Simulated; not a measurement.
# NaBr, a composed functional with spin-orbit coupling: a self-consistent calculation at fixed positions

Program: an electronic-structure code (development build), plane waves with its own PAW datasets. The cell is strained, with displaced atoms. It was generated, and needn't be a real material.

## Input

Lengths are in Å, energies in eV and positions fractional. Keys for the starting density, mixing and convergence are left out.

```yaml
crystal:
  lattice:
    - [0.036004, 2.92523, 2.983848]
    - [3.00153, 0.057148, 2.962703]
    - [3.051172, 2.953727, 0.007506]
  atoms:
    - { symbol: Na, position: [0.021726, 0.026326, 0.989518] }
    - { symbol: Br, position: [0.478188, 0.535355, 0.470362] }
kpoints:
  mp_grid: { grid: [3, 3, 3], shift: [0, 0, 0] }
magnetization:
  noncollinear: true
  spin_orbit: true
scf:
  occupations: { method: fermi_dirac }
hamiltonian:
  pseudopotentials: { kind: paw_fr }
  xc:
    exchange: hjs_pbesol
    correlation: pbesol
    exx: { coeff: 0.219, omega: 0.251 }
basis:
  ecutwfc: 420
```

## Result

The hybrid ran on the mesh above. Its free energy and density were then corrected to a 5×5×5 mesh, by adding the change that a PBEsol run showed between the two meshes.

- Free energy: -4231.0502 eV per cell, -2115.5251 eV per atom (its zero depends on the PAW datasets)
- Valence electrons: 16
- k-points at the start of the run: 14
- Spin: spinor wavefunctions, with every site's spin moment under 0.01 μB

Electrons near each atom are the smooth valence density's integral over a sphere (radii in Å: Na 1.40, Br 1.40). The spheres may overlap, only waves up to 11 Å⁻¹ are summed, and the values aren't ionic charges.

| Atom | Electrons |
|---|---|
| Na 1 | 8.25 |
| Br 2 | 6.13 |

Long-wave Fourier components of the smooth valence density, as the integral over the cell of the density times exp(-iG·r), in electrons:

| h k l | d, Å | Re | Im |
|---|---|---|---|
| 1 1 1 | 3.459 | 3.16 | -2.03 |
| 0 0 1 | 3.447 | 3.40 | -0.22 |
| 1 0 0 | 3.403 | 3.36 | -1.45 |
| 0 1 0 | 3.371 | 3.41 | -0.36 |
| 0 1 1 | 3.007 | 9.52 | -0.77 |
| 1 1 0 | 2.969 | 9.14 | -2.21 |
| 1 0 1 | 2.910 | 9.12 | 0.40 |
| 1 1 2 | 2.122 | 6.45 | -0.66 |
| 1 0 -1 | 2.118 | 6.45 | -1.17 |
| 1 2 1 | 2.108 | 6.07 | -2.28 |
| 2 1 1 | 2.089 | 6.03 | -1.79 |
| 0 1 -1 | 2.068 | 6.13 | -1.60 |
| 1 -1 0 | 2.062 | 6.27 | 0.46 |
| 0 1 2 | 1.821 | 4.59 | -0.22 |

This state isn't known to be the ground state.
